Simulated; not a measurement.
# K3PbF6, r2SCAN: a self-consistent calculation at fixed positions

Program: an electronic-structure code (development build), plane waves with its own PAW datasets. The cell is a known structure type with other elements put in, at an estimated volume, with no exact symmetry. It was generated, and needn't be a real material.

## Input

Lengths are in Å, energies in eV and positions fractional. Keys for the starting density, mixing and convergence are left out.

```yaml
crystal:
  lattice:
    - [0.09777529, 4.58566206, 4.51811216]
    - [4.40721231, 0.11163318, 4.50425427]
    - [4.58907071, 4.75366158, -0.07022522]
  atoms:
    - { symbol: K, position: [0.743704, 0.754281, 0.75809] }
    - { symbol: K, position: [0.24893, 0.25447, 0.242989] }
    - { symbol: K, position: [0.002713, 0.991128, 0.003941] }
    - { symbol: Pb, position: [0.508318, 0.49314, 0.502201] }
    - { symbol: F, position: [0.31317, 0.690771, 0.691081] }
    - { symbol: F, position: [0.679858, 0.306444, 0.695187] }
    - { symbol: F, position: [0.689555, 0.304647, 0.306172] }
    - { symbol: F, position: [0.308195, 0.688087, 0.308156] }
    - { symbol: F, position: [0.693112, 0.691783, 0.309217] }
    - { symbol: F, position: [0.310781, 0.305466, 0.685854] }
kpoints:
  mp_grid: { grid: [4, 4, 4], shift: [0.0, 0.0, 0.5] }
magnetization:
  spin_polarized: false
scf:
  occupations: { method: fermi_dirac }
  lower_state_search: "off"
hamiltonian:
  pseudopotentials: { kind: paw }
  xc: r2scan
basis:
  ecutwfc: 500
```

## Result

- Free energy: -21399.9525 eV per cell, -2139.9952 eV per atom (its zero depends on the PAW datasets)
- Energy extrapolated to zero smearing: -21399.9340 eV per cell
- Valence electrons: 83
- k-points at the start of the run: 32
- Spin: not polarised

Electrons near each atom are the smooth valence density's integral over a sphere (radii in Å: K 1.40, Pb 1.40, F 0.96). The spheres may overlap, only waves up to 11 Å⁻¹ are summed, and the values aren't ionic charges.

| Atom | Electrons |
|---|---|
| K 1 | 7.80 |
| K 2 | 7.80 |
| K 3 | 7.83 |
| Pb 4 | 16.09 |
| F 5 | 6.98 |
| F 6 | 7.02 |
| F 7 | 6.98 |
| F 8 | 6.89 |
| F 9 | 6.96 |
| F 10 | 6.95 |

Long-wave Fourier components of the smooth valence density, as its integral over the cell times exp(-iG·r), in electrons:

| h k l | d, Å | Re | Im |
|---|---|---|---|
| 0 0 1 | 5.398 | -17.3 | -0.12 |
| 1 1 1 | 5.288 | -17.7 | -0.02 |
| 1 0 0 | 5.138 | -18.7 | 0.30 |
| 0 1 0 | 5.115 | -17.6 | -0.23 |
| 1 0 1 | 4.607 | 19.8 | -1.39 |
| 1 1 0 | 4.545 | 19.5 | 1.04 |
| 0 1 1 | 4.442 | 19.4 | 1.07 |
| 1 1 2 | 3.301 | 18.5 | -0.64 |
| 0 1 -1 | 3.254 | 18.5 | 0.50 |
| 2 1 1 | 3.217 | 18.6 | -1.03 |
| 1 0 -1 | 3.206 | 18.5 | 0.95 |
| 1 2 1 | 3.149 | 17.3 | 0.42 |
| 1 -1 0 | 3.104 | 18.1 | -0.79 |
| 1 0 2 | 2.828 | -1.15 | 0.29 |

This state isn't known to be the ground state.
